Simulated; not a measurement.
# HfAs, PBE0: a self-consistent calculation at fixed positions

Program: an electronic-structure code (development build), plane waves with its own PAW datasets. The cell is a known structure type with other elements put in, at an estimated volume. It was generated, and needn't be a real material.

## Input

Lengths are in Å, energies in eV and positions fractional. Keys for the starting density, mixing and convergence are left out.

```yaml
crystal:
  lattice:
    - [0.0, 2.803057, 2.803057]
    - [2.803057, 0.0, 2.803057]
    - [2.803057, 2.803057, 0.0]
  atoms:
    - { symbol: Hf, position: [0.0, 0.0, 0.0] }
    - { symbol: As, position: [0.5, 0.5, 0.5] }
kpoints:
  mp_grid: { grid: [3, 3, 3], shift: [0, 0, 0] }
magnetization:
  spin_polarized: false
scf:
  occupations: { method: gaussian, width: 0.0328 }
hamiltonian:
  pseudopotentials: { kind: paw }
  xc: pbe0
basis:
  ecutwfc: 420
```

## Result

The hybrid ran on the mesh above. Its free energy and density were then corrected to a 6×6×6 mesh, by adding the change that a PBE run showed between the two meshes.

- Free energy: -20578.3166 eV per cell, -10289.1583 eV per atom (its zero depends on the PAW datasets)
- Valence electrons: 41
- k-points at the start of the run: 4
- Spin: not polarised

Electrons near each atom are the smooth valence density's integral over a sphere (radii in Å: Hf 1.40, As 1.40). The spheres may overlap, only waves up to 11 Å⁻¹ are summed, and the values aren't ionic charges.

| Atom | Electrons |
|---|---|
| Hf 1 | 23.74 |
| As 2 | 14.32 |

Long-wave Fourier components of the smooth valence density, as the integral over the cell of the density times exp(-iG·r), in electrons:

| h k l | d, Å | Re | Im |
|---|---|---|---|
| 0 0 1 | 3.237 | 7.51 | 0.00 |
| 0 1 0 | 3.237 | 7.51 | 0.00 |
| 1 0 0 | 3.237 | 7.51 | 0.00 |
| 1 1 1 | 3.237 | 7.51 | 0.00 |
| 0 1 1 | 2.803 | 26.1 | 0.00 |
| 1 0 1 | 2.803 | 26.1 | 0.00 |
| 1 1 0 | 2.803 | 26.1 | 0.00 |
| 1 2 1 | 1.982 | 19.1 | 0.00 |
| 2 1 1 | 1.982 | 19.1 | 0.00 |
| 0 1 -1 | 1.982 | 19.1 | 0.00 |
| 1 0 -1 | 1.982 | 19.1 | 0.00 |
| 1 1 2 | 1.982 | 19.1 | 0.00 |
| 1 -1 0 | 1.982 | 19.1 | 0.00 |
| 0 1 2 | 1.690 | 3.83 | 0.00 |

This state isn't known to be the ground state.
